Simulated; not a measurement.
# F6ZnTi, PBE: a self-consistent calculation at fixed positions

Program: an electronic-structure code (development build), plane waves with its own PAW datasets. The cell is a known structure type with other elements put in, then strained and with its atoms displaced. It was generated, and needn't be a real material.

## Input

Lengths are in Å, energies in eV and positions fractional. Keys for the starting density, mixing and convergence are left out.

```yaml
crystal:
  lattice:
    - [5.090004, -0.007428, -0.019856]
    - [-2.551434, 4.423682, 0.01345]
    - [-2.564668, 1.480626, 4.5403]
  atoms:
    - { symbol: F, position: [0.39107, 0.962225, 0.229031] }
    - { symbol: F, position: [0.053086, 0.22109, 0.193939] }
    - { symbol: F, position: [0.751424, 0.62073, 0.179569] }
    - { symbol: F, position: [0.599953, 0.021692, 0.80654] }
    - { symbol: F, position: [0.952228, 0.766301, 0.791418] }
    - { symbol: F, position: [0.208254, 0.401298, 0.775425] }
    - { symbol: Zn, position: [0.035838, 0.016428, 0.037576] }
    - { symbol: Ti, position: [0.520124, 0.519127, 0.512663] }
kpoints:
  mp_grid: { grid: [4, 4, 4], shift: [0.0, 0.0, 0.5] }
magnetization:
  spin_polarized: false
scf:
  occupations: { method: fermi_dirac }
  lower_state_search: "off"
hamiltonian:
  pseudopotentials: { kind: paw }
  xc: pbe
basis:
  ecutwfc: 420
```

## Result

- Free energy: -10667.5263 eV per cell, -1333.4408 eV per atom (its zero depends on the PAW datasets)
- Energy extrapolated to zero smearing: -10667.4969 eV per cell
- Valence electrons: 66
- k-points at the start of the run: 32
- Spin: not polarised

Electrons near each atom are the smooth valence density's integral over a sphere (radii in Å: F 0.96, Zn 1.40, Ti 1.40). The spheres may overlap, only waves up to 11 Å⁻¹ are summed, and the values aren't ionic charges.

| Atom | Electrons |
|---|---|
| F 1 | 6.76 |
| F 2 | 6.85 |
| F 3 | 6.67 |
| F 4 | 6.63 |
| F 5 | 6.63 |
| F 6 | 6.67 |
| Zn 7 | 14.24 |
| Ti 8 | 10.10 |

Long-wave Fourier components of the smooth valence density, as the integral over the cell of the density times exp(-iG·r), in electrons:

| h k l | d, Å | Re | Im |
|---|---|---|---|
| 0 0 1 | 4.529 | 11.3 | -1.21 |
| 1 -1 -1 | 4.210 | 6.89 | 2.32 |
| 0 1 0 | 4.201 | 5.43 | 1.36 |
| 1 0 0 | 4.183 | 4.47 | -1.29 |
| 0 1 1 | 3.708 | 15.2 | -5.55 |
| 1 0 -1 | 3.706 | 17.9 | 0.16 |
| 1 -1 0 | 3.690 | 17.8 | 0.04 |
| 1 -1 -2 | 2.702 | 15.4 | 7.06 |
| 0 1 -1 | 2.691 | 16.5 | 2.58 |
| 1 0 1 | 2.682 | 14.9 | -1.55 |
| 1 -2 -1 | 2.553 | 0.42 | 3.23 |
| 1 1 0 | 2.547 | -2.29 | -5.01 |
| 2 -1 -1 | 2.545 | 0.45 | -1.72 |
| 1 0 -2 | 2.319 | -1.53 | 5.39 |

This state isn't known to be the ground state.
